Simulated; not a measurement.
# La4Pd2, a composed functional: a self-consistent calculation at fixed positions

Program: an electronic-structure code (development build), plane waves with its own PAW datasets. The cell is a known structure type with other elements put in, at an estimated volume. It was generated, and needn't be a real material.

## Input

Lengths are in Å, energies in eV and positions fractional. Keys for the starting density, mixing and convergence are left out.

```yaml
crystal:
  lattice:
    - [0.0, 0.0, 5.954317]
    - [3.709394, -3.709394, 2.977159]
    - [3.709394, 3.709394, -2.977159]
  atoms:
    - { symbol: La, position: [0.6588, 0.5, 0.8176] }
    - { symbol: La, position: [0.1588, 0.1824, 0.5] }
    - { symbol: La, position: [0.3412, 0.5, 0.1824] }
    - { symbol: La, position: [0.8412, 0.8176, 0.5] }
    - { symbol: Pd, position: [0.25, 0.0, 0.0] }
    - { symbol: Pd, position: [0.75, 0.0, 0.0] }
kpoints:
  mp_grid: { grid: [4, 4, 4], shift: [0.0, 0.0, 0.0] }
magnetization:
  spin_polarized: false
scf:
  occupations: { method: fermi_dirac }
  lower_state_search: "off"
hamiltonian:
  pseudopotentials: { kind: paw }
  xc: { exchange: { slater: 0.67, rpw86: 0.33 }, correlation: lyp }
basis:
  ecutwfc: 420
```

## Result

- Free energy: -38144.3493 eV per cell, -6357.3915 eV per atom (its zero depends on the PAW datasets)
- Energy extrapolated to zero smearing: -38144.2347 eV per cell
- Valence electrons: 80
- k-points at the start of the run: 13
- Spin: not polarised

Electrons near each atom are the smooth valence density's integral over a sphere (radii in Å: La 1.40, Pd 1.40). The spheres may overlap, only waves up to 11 Å⁻¹ are summed, and the values aren't ionic charges.

| Atom | Electrons |
|---|---|
| La 1 | 8.30 |
| La 2 | 8.30 |
| La 3 | 8.30 |
| La 4 | 8.30 |
| Pd 5 | 17.30 |
| Pd 6 | 17.30 |

Long-wave Fourier components of the smooth valence density, as its integral over the cell times exp(-iG·r), in electrons:

| h k l | d, Å | Re | Im |
|---|---|---|---|
| 0 0 1 | 5.246 | 22.0 | 0.00 |
| 0 1 0 | 5.246 | 22.0 | 0.00 |
| 0 1 1 | 3.709 | 18.0 | 0.00 |
| 0 1 -1 | 3.709 | 18.0 | 0.00 |
| 2 1 -1 | 2.977 | -7.53 | 0.00 |
| 1 0 1 | 2.898 | -11.4 | 0.00 |
| 1 0 -2 | 2.898 | 11.4 | 0.00 |
| 1 1 1 | 2.898 | 11.4 | 0.00 |
| 1 1 -2 | 2.898 | -11.4 | 0.00 |
| 1 2 0 | 2.898 | -11.4 | 0.00 |
| 1 2 -1 | 2.898 | 11.4 | 0.00 |
| 1 -1 0 | 2.898 | 11.4 | 0.00 |
| 1 -1 -1 | 2.898 | -11.4 | 0.00 |
| 0 0 2 | 2.623 | 22.8 | 0.00 |

This state isn't known to be the ground state.
